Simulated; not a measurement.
# TmSi2Cu2As, PBEsol: a self-consistent calculation at fixed positions

Program: an electronic-structure code (development build), plane waves with its own PAW datasets. The cell is a known structure type with other elements put in, at an estimated volume. It was generated, and needn't be a real material.

## Input

Lengths are in Å, energies in eV and positions fractional. Keys for the starting density, mixing and convergence are left out.

```yaml
crystal:
  lattice:
    - [4.17585161, 0.0, 0.0]
    - [0.0, 4.17585161, 0.0]
    - [0.0, 0.0, 5.50018098]
  atoms:
    - { symbol: Tm, position: [0.0, 0.0, 0.0] }
    - { symbol: Si, position: [0.5, 0.5, 0.224] }
    - { symbol: Si, position: [0.5, 0.5, 0.776] }
    - { symbol: Cu, position: [0.0, 0.5, 0.5] }
    - { symbol: Cu, position: [0.5, 0.0, 0.5] }
    - { symbol: As, position: [0.0, 0.0, 0.5] }
kpoints:
  mp_grid: { grid: [4, 4, 3], shift: [0.0, 0.0, 0.0] }
magnetization:
  spin_polarized: false
scf:
  occupations: { method: fermi_dirac, width: 0.0265 }
  lower_state_search: "off"
hamiltonian:
  pseudopotentials: { kind: paw }
  xc: pbesol
basis:
  ecutwfc: 420
```

## Result

- Free energy: -32027.5403 eV per cell, -5337.9234 eV per atom (its zero depends on the PAW datasets)
- Energy extrapolated to zero smearing: -32027.5192 eV per cell
- Valence electrons: 84
- k-points at the start of the run: 12
- Spin: not polarised

Electrons near each atom are the smooth valence density's integral over a sphere (radii in Å: Tm 1.40, Si 1.40, Cu 1.40, As 1.40). The spheres may overlap, only waves up to 11 Å⁻¹ are summed, and the values aren't ionic charges.

| Atom | Electrons |
|---|---|
| Tm 1 | 20.91 |
| Si 2 | 3.37 |
| Si 3 | 3.37 |
| Cu 4 | 19.32 |
| Cu 5 | 19.32 |
| As 6 | 15.36 |

Long-wave Fourier components of the smooth valence density, as its integral over the cell times exp(-iG·r), in electrons:

| h k l | d, Å | Re | Im |
|---|---|---|---|
| 0 0 1 | 5.500 | -26.8 | 0.00 |
| 0 1 0 | 4.176 | 26.3 | 0.00 |
| 1 0 0 | 4.176 | 26.3 | 0.00 |
| 0 1 1 | 3.326 | 5.43 | 0.00 |
| 0 1 -1 | 3.326 | 5.43 | 0.00 |
| 1 0 1 | 3.326 | 5.43 | 0.00 |
| 1 0 -1 | 3.326 | 5.43 | 0.00 |
| 1 1 0 | 2.953 | -1.26 | 0.00 |
| 1 -1 0 | 2.953 | -1.26 | 0.00 |
| 0 0 2 | 2.750 | 50.7 | 0.00 |
| 1 1 1 | 2.602 | 32.6 | 0.00 |
| 1 1 -1 | 2.602 | 32.6 | 0.00 |
| 1 -1 1 | 2.602 | 32.6 | 0.00 |
| 1 -1 -1 | 2.602 | 32.6 | 0.00 |

This state isn't known to be the ground state.
